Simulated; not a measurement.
# Co2SnNb, a composed functional: a self-consistent calculation at fixed positions

Program: an electronic-structure code (development build), plane waves with its own PAW datasets. The cell is a known structure type with other elements put in, then strained and with its atoms displaced. It was generated, and needn't be a real material.

## Input

Lengths are in Å, energies in eV and positions fractional. Keys for the starting density, mixing and convergence are left out.

```yaml
crystal:
  lattice:
    - [0.021295, 2.764013, 3.04129]
    - [3.132292, -0.129356, 3.191941]
    - [3.025664, 2.808036, -0.022728]
  atoms:
    - { symbol: Co, position: [0.245271, 0.255662, 0.237269] }
    - { symbol: Co, position: [0.726695, 0.778946, 0.756363] }
    - { symbol: Sn, position: [0.994928, 0.998535, 0.996923] }
    - { symbol: Nb, position: [0.4912, 0.497619, 0.508086] }
kpoints:
  mp_grid: { grid: [5, 5, 5], shift: [0.5, 0.0, 0.5] }
magnetization:
  spin_polarized: false
scf:
  occupations: { method: gaussian, width: 0.0251 }
  lower_state_search: "off"
hamiltonian:
  pseudopotentials: { kind: paw }
  xc:
    exchange: { pbe: { weight: 1.0, kappa: 0.744, mu: 0.1961 } }
    correlation: { pbe: { weight: 1.0, beta: 0.0607 } }
basis:
  ecutwfc: 420
```

## Result

- Free energy: -20779.6935 eV per cell, -5194.9234 eV per atom (its zero depends on the PAW datasets)
- Energy extrapolated to zero smearing: -20779.6929 eV per cell
- Valence electrons: 61
- k-points at the start of the run: 63
- Spin: not polarised

Electrons near each atom are the smooth valence density's integral over a sphere (radii in Å: Co 1.39, Sn 1.40, Nb 1.40). The spheres may overlap, only waves up to 11 Å⁻¹ are summed, and the values aren't ionic charges.

| Atom | Electrons |
|---|---|
| Co 1 | 17.10 |
| Co 2 | 17.12 |
| Sn 3 | 12.78 |
| Nb 4 | 11.60 |

Long-wave Fourier components of the smooth valence density, as its integral over the cell times exp(-iG·r), in electrons:

| h k l | d, Å | Re | Im |
|---|---|---|---|
| 0 1 0 | 3.622 | 3.30 | -0.26 |
| 0 0 1 | 3.460 | 2.95 | 0.62 |
| 1 1 1 | 3.414 | -0.72 | 0.40 |
| 1 0 0 | 3.393 | -0.24 | -0.27 |
| 1 1 0 | 3.122 | -10.3 | 1.39 |
| 0 1 1 | 3.066 | -10.0 | 2.25 |
| 1 0 1 | 2.846 | -10.4 | -2.25 |
| 1 2 1 | 2.232 | 31.1 | -1.70 |
| 0 1 -1 | 2.166 | 30.3 | -2.42 |
| 1 0 -1 | 2.145 | 29.9 | 1.88 |
| 1 -1 0 | 2.115 | 29.2 | 4.19 |
| 1 1 2 | 2.058 | 28.7 | 0.68 |
| 2 1 1 | 2.046 | 28.6 | 2.48 |
| 1 2 0 | 1.922 | -0.04 | 0.17 |

This state isn't known to be the ground state.
